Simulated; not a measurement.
# CaSnB2F6, r2SCAN: a self-consistent calculation at fixed positions

Program: an electronic-structure code (development build), plane waves with its own PAW datasets. The cell is a known structure type with other elements put in, then strained and with its atoms displaced. It was generated, and needn't be a real material.

## Input

Lengths are in Å, energies in eV and positions fractional. Keys for the starting density, mixing and convergence are left out.

```yaml
crystal:
  lattice:
    - [2.715773, 4.441138, 0.073199]
    - [-2.608248, 4.379059, -0.032331]
    - [-2.527654, 1.465023, 5.770807]
  atoms:
    - { symbol: Ca, position: [0.990757, 0.008614, 0.998139] }
    - { symbol: Sn, position: [0.50806, 0.986668, 0.498377] }
    - { symbol: B, position: [0.236879, 0.523777, 0.71917] }
    - { symbol: B, position: [0.745148, 0.472924, 0.285584] }
    - { symbol: F, position: [0.521106, 0.209398, 0.727802] }
    - { symbol: F, position: [0.258286, 0.781106, 0.730832] }
    - { symbol: F, position: [0.956661, 0.553805, 0.717954] }
    - { symbol: F, position: [0.484392, 0.793325, 0.28168] }
    - { symbol: F, position: [0.721275, 0.232808, 0.261996] }
    - { symbol: F, position: [0.051997, 0.453567, 0.274199] }
kpoints:
  mp_grid: { grid: [4, 5, 3], shift: [0.5, 0.5, 0.0] }
magnetization:
  spin_polarized: false
scf:
  occupations: { method: fermi_dirac }
  lower_state_search: "off"
hamiltonian:
  pseudopotentials: { kind: paw }
  xc: r2scan
basis:
  ecutwfc: 500
```

## Result

- Free energy: -13026.2301 eV per cell, -1302.6230 eV per atom (its zero depends on the PAW datasets)
- Energy extrapolated to zero smearing: -13026.1218 eV per cell
- Valence electrons: 72
- k-points at the start of the run: 30
- Spin: not polarised

Electrons near each atom are the smooth valence density's integral over a sphere (radii in Å: Ca 1.40, Sn 1.40, B 1.15, F 0.96). The spheres may overlap, only waves up to 11 Å⁻¹ are summed, and the values aren't ionic charges.

| Atom | Electrons |
|---|---|
| Ca 1 | 8.32 |
| Sn 2 | 12.38 |
| B 3 | 4.51 |
| B 4 | 4.24 |
| F 5 | 6.78 |
| F 6 | 6.87 |
| F 7 | 6.87 |
| F 8 | 6.83 |
| F 9 | 6.90 |
| F 10 | 6.77 |

Long-wave Fourier components of the smooth valence density, as its integral over the cell times exp(-iG·r), in electrons:

| h k l | d, Å | Re | Im |
|---|---|---|---|
| 0 0 1 | 5.813 | -10.4 | -0.03 |
| 1 0 0 | 4.494 | -5.17 | 0.77 |
| 0 1 1 | 4.334 | -5.77 | -1.32 |
| 1 1 0 | 4.266 | -5.09 | 0.61 |
| 0 1 0 | 4.053 | 6.70 | 0.52 |
| 1 0 -1 | 4.007 | 6.40 | -1.02 |
| 1 1 1 | 3.948 | 5.59 | 1.11 |
| 1 0 1 | 3.228 | 23.4 | 0.98 |
| 0 1 2 | 3.089 | 21.4 | 1.26 |
| 1 1 -1 | 3.087 | 25.2 | 0.24 |
| 0 0 2 | 2.907 | -18.5 | -0.02 |
| 0 1 -1 | 2.799 | 2.93 | -2.01 |
| 1 1 2 | 2.747 | 2.45 | -1.36 |
| 1 0 -2 | 2.730 | 0.46 | 2.04 |

This state isn't known to be the ground state.
